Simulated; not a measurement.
# Nd2Ni4, PBE: a self-consistent calculation at fixed positions

Program: an electronic-structure code (development build), plane waves with its own PAW datasets. The cell matches entry 1538711 of the Crystallography Open Database, at 0.968 times its volume per atom.

## Input

Lengths are in Å, energies in eV and positions fractional. Keys for the starting density, mixing and convergence are left out.

```yaml
crystal:
  lattice:
    - [0.0, 3.59596298, 3.59596298]
    - [3.59596298, 0.0, 3.59596298]
    - [3.59596298, 3.59596298, 0.0]
  atoms:
    - { symbol: Nd, position: [0.0, 0.0, 0.0], spin: 3.0 }
    - { symbol: Nd, position: [0.25, 0.25, 0.25], spin: 3.0 }
    - { symbol: Ni, position: [0.625, 0.625, 0.625], spin: 2.0 }
    - { symbol: Ni, position: [0.125, 0.625, 0.625], spin: 2.0 }
    - { symbol: Ni, position: [0.625, 0.625, 0.125], spin: 2.0 }
    - { symbol: Ni, position: [0.625, 0.125, 0.625], spin: 2.0 }
kpoints:
  mp_grid: { grid: [4, 4, 4], shift: [0.0, 0.0, 0.0] }
magnetization:
  spin_polarized: true
scf:
  occupations: { method: fermi_dirac }
hamiltonian:
  pseudopotentials: { kind: paw }
  xc: pbe
basis:
  ecutwfc: 420
```

## Result

- Free energy: -38022.9448 eV per cell, -6337.1575 eV per atom (its zero depends on the PAW datasets)
- Energy extrapolated to zero smearing: -38022.7802 eV per cell
- Valence electrons: 100
- k-points at the start of the run: 36 (the crystal's symmetry wasn't imposed)
- Spin: collinear
- Total spin moment of the cell: about 6.7 μB

Electrons near each atom are the smooth valence density's integral over a sphere (radii in Å: Nd 1.40, Ni 1.38). The spheres may overlap, only waves up to 11 Å⁻¹ are summed, and the values aren't ionic charges. The spin moments are the program's own, from other spheres that don't overlap.

| Atom | Electrons | Spin moment, μB |
|---|---|---|
| Nd 1 | 11.77 | 3.24 |
| Nd 2 | 11.77 | 3.24 |
| Ni 3 | 17.78 | -0.08 |
| Ni 4 | 17.78 | -0.08 |
| Ni 5 | 17.77 | -0.11 |
| Ni 6 | 17.77 | -0.11 |

Long-wave Fourier components of the smooth valence density, as its integral over the cell times exp(-iG·r), in electrons:

| h k l | d, Å | Re | Im |
|---|---|---|---|
| 0 0 1 | 4.152 | -12.7 | 12.7 |
| 0 1 0 | 4.152 | -12.7 | 12.7 |
| 1 0 0 | 4.152 | -12.7 | 12.7 |
| 1 1 1 | 4.152 | -12.7 | -12.7 |
| 1 2 1 | 2.543 | 10.3 | 0.00 |
| 2 1 1 | 2.543 | 10.3 | 0.00 |
| 0 1 -1 | 2.543 | 10.3 | 0.00 |
| 1 0 -1 | 2.543 | 10.3 | 0.00 |
| 1 1 2 | 2.543 | 10.3 | 0.00 |
| 1 -1 0 | 2.543 | 10.3 | 0.00 |
| 0 1 2 | 2.168 | 19.6 | 19.6 |
| 0 2 1 | 2.168 | 19.6 | 19.6 |
| 1 0 2 | 2.168 | 19.6 | 19.6 |
| 1 1 -1 | 2.168 | 19.6 | -19.6 |

This state isn't known to be the ground state. An open f shell has many self-consistent states, and a run often ends in a higher one.
